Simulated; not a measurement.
# Se4Nd2Na2, PBE +U: a self-consistent calculation at fixed positions

Program: an electronic-structure code (development build), plane waves with its own PAW datasets. The cell is a known structure type with other elements put in, at an estimated volume. It was generated, and needn't be a real material.

## Input

Lengths are in Å, energies in eV and positions fractional. Keys for the starting density, mixing and convergence are left out.

```yaml
crystal:
  lattice:
    - [8.31196551, 0.0, 0.0]
    - [-2.07799188, 3.59919186, 0.0]
    - [-2.07799188, 1.19973062, 7.64220073]
  atoms:
    - { symbol: Se, position: [0.13234, 0.73532, 0.79404], spin: 0.0 }
    - { symbol: Se, position: [0.63234, 0.73532, 0.79404], spin: 0.0 }
    - { symbol: Se, position: [0.36766, 0.26468, 0.20596], spin: 0.0 }
    - { symbol: Se, position: [0.86766, 0.26468, 0.20596], spin: 0.0 }
    - { symbol: Nd, position: [0.0, 0.0, 0.0], spin: 3.0 }
    - { symbol: Nd, position: [0.5, 0.0, 0.0], spin: 3.0 }
    - { symbol: Na, position: [0.25, 0.5, 0.5], spin: 0.0 }
    - { symbol: Na, position: [0.75, 0.5, 0.5], spin: 0.0 }
kpoints:
  mp_grid: { grid: [3, 5, 3], shift: [0.0, 0.0, 0.0] }
magnetization:
  spin_polarized: true
scf:
  occupations: { method: fermi_dirac }
hamiltonian:
  pseudopotentials: { kind: paw }
  xc: pbe
  hubbard:
    projectors: all-electron-ortho-atomic
    sites: [{ species: Nd, l: f, u_eff: 7.32 }]
basis:
  ecutwfc: 420
```

## Result

- Free energy: -39522.4691 eV per cell, -4940.3086 eV per atom (its zero depends on the PAW datasets)
- Energy extrapolated to zero smearing: -39522.4691 eV per cell
- Valence electrons: 110
- k-points at the start of the run: 23 (the crystal's symmetry wasn't imposed)
- Spin: collinear
- Total spin moment of the cell: about 6.0 μB

Electrons near each atom are the smooth valence density's integral over a sphere (radii in Å: Se 1.40, Nd 1.40, Na 1.40). The spheres may overlap, only waves up to 11 Å⁻¹ are summed, and the values aren't ionic charges. The spin moments are the program's own, from other spheres that don't overlap.

| Atom | Electrons | Spin moment, μB |
|---|---|---|
| Se 1 | 15.13 | -0.03 |
| Se 2 | 15.13 | -0.03 |
| Se 3 | 15.13 | -0.03 |
| Se 4 | 15.13 | -0.03 |
| Nd 5 | 11.47 | 2.98 |
| Nd 6 | 11.47 | 2.98 |
| Na 7 | 8.14 | 0.00 |
| Na 8 | 8.14 | 0.00 |

Long-wave Fourier components of the smooth valence density, as its integral over the cell times exp(-iG·r), in electrons:

| h k l | d, Å | Re | Im |
|---|---|---|---|
| 0 0 1 | 7.642 | 23.9 | 0.00 |
| 0 0 2 | 3.821 | -11.7 | 0.00 |
| 0 1 0 | 3.556 | -2.99 | 0.00 |
| 2 -1 -1 | 3.556 | -2.99 | 0.00 |
| 2 0 0 | 3.556 | -2.99 | 0.00 |
| 0 1 1 | 3.434 | -17.7 | 0.00 |
| 2 -1 0 | 3.434 | -17.7 | 0.00 |
| 2 0 -1 | 3.434 | -17.7 | 0.00 |
| 0 1 -1 | 3.048 | 67.8 | 0.00 |
| 2 -1 -2 | 3.048 | 67.8 | 0.00 |
| 2 0 1 | 3.048 | 67.8 | 0.00 |
| 0 1 2 | 2.831 | -19.7 | 0.00 |
| 2 -1 1 | 2.831 | -19.7 | 0.00 |
| 2 0 -2 | 2.831 | -19.7 | 0.00 |

This state isn't known to be the ground state. An open f shell has many self-consistent states, and a run often ends in a higher one.
